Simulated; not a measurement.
# GaGe, a composed functional: a self-consistent calculation at fixed positions

Program: an electronic-structure code (development build), plane waves with its own PAW datasets. The cell is a known structure type with other elements put in, at an estimated volume. It was generated, and needn't be a real material.

## Input

Lengths are in Å, energies in eV and positions fractional. Keys for the starting density, mixing and convergence are left out.

```yaml
crystal:
  lattice:
    - [0.0, 2.540866, 2.540866]
    - [2.540866, 0.0, 2.540866]
    - [2.540866, 2.540866, 0.0]
  atoms:
    - { symbol: Ga, position: [0.0, 0.0, 0.0] }
    - { symbol: Ge, position: [0.5, 0.5, 0.5] }
kpoints:
  mp_grid: { grid: [6, 6, 6], shift: [0.0, 0.0, 0.0] }
magnetization:
  spin_polarized: false
scf:
  occupations: { method: fermi_dirac, width: 0.1059 }
  lower_state_search: "off"
hamiltonian:
  pseudopotentials: { kind: paw }
  xc: { exchange: { slater: 0.53, pbe: 0.47 }, correlation: pbesol }
basis:
  ecutwfc: 420
```

## Result

- Free energy: -7969.9243 eV per cell, -3984.9622 eV per atom (its zero depends on the PAW datasets)
- Energy extrapolated to zero smearing: -7969.9024 eV per cell
- Valence electrons: 27
- k-points at the start of the run: 16
- Spin: not polarised

Electrons near each atom are the smooth valence density's integral over a sphere (radii in Å: Ga 1.40, Ge 1.40). The spheres may overlap, only waves up to 11 Å⁻¹ are summed, and the values aren't ionic charges.

| Atom | Electrons |
|---|---|
| Ga 1 | 12.30 |
| Ge 2 | 13.10 |

Long-wave Fourier components of the smooth valence density, as its integral over the cell times exp(-iG·r), in electrons:

| h k l | d, Å | Re | Im |
|---|---|---|---|
| 0 1 0 | 2.934 | -0.58 | 0.00 |
| 1 0 0 | 2.934 | -0.58 | 0.00 |
| 1 1 1 | 2.934 | -0.58 | 0.00 |
| 0 0 1 | 2.934 | -0.58 | 0.00 |
| 0 1 1 | 2.541 | 16.9 | 0.00 |
| 1 0 1 | 2.541 | 16.9 | 0.00 |
| 1 1 0 | 2.541 | 16.9 | 0.00 |
| 1 -1 0 | 1.797 | 13.0 | 0.00 |
| 1 2 1 | 1.797 | 13.0 | 0.00 |
| 2 1 1 | 1.797 | 13.0 | 0.00 |
| 0 1 -1 | 1.797 | 13.0 | 0.00 |
| 1 0 -1 | 1.797 | 13.0 | 0.00 |
| 1 1 2 | 1.797 | 13.0 | 0.00 |
| 0 2 1 | 1.532 | -0.27 | 0.00 |

This state isn't known to be the ground state.
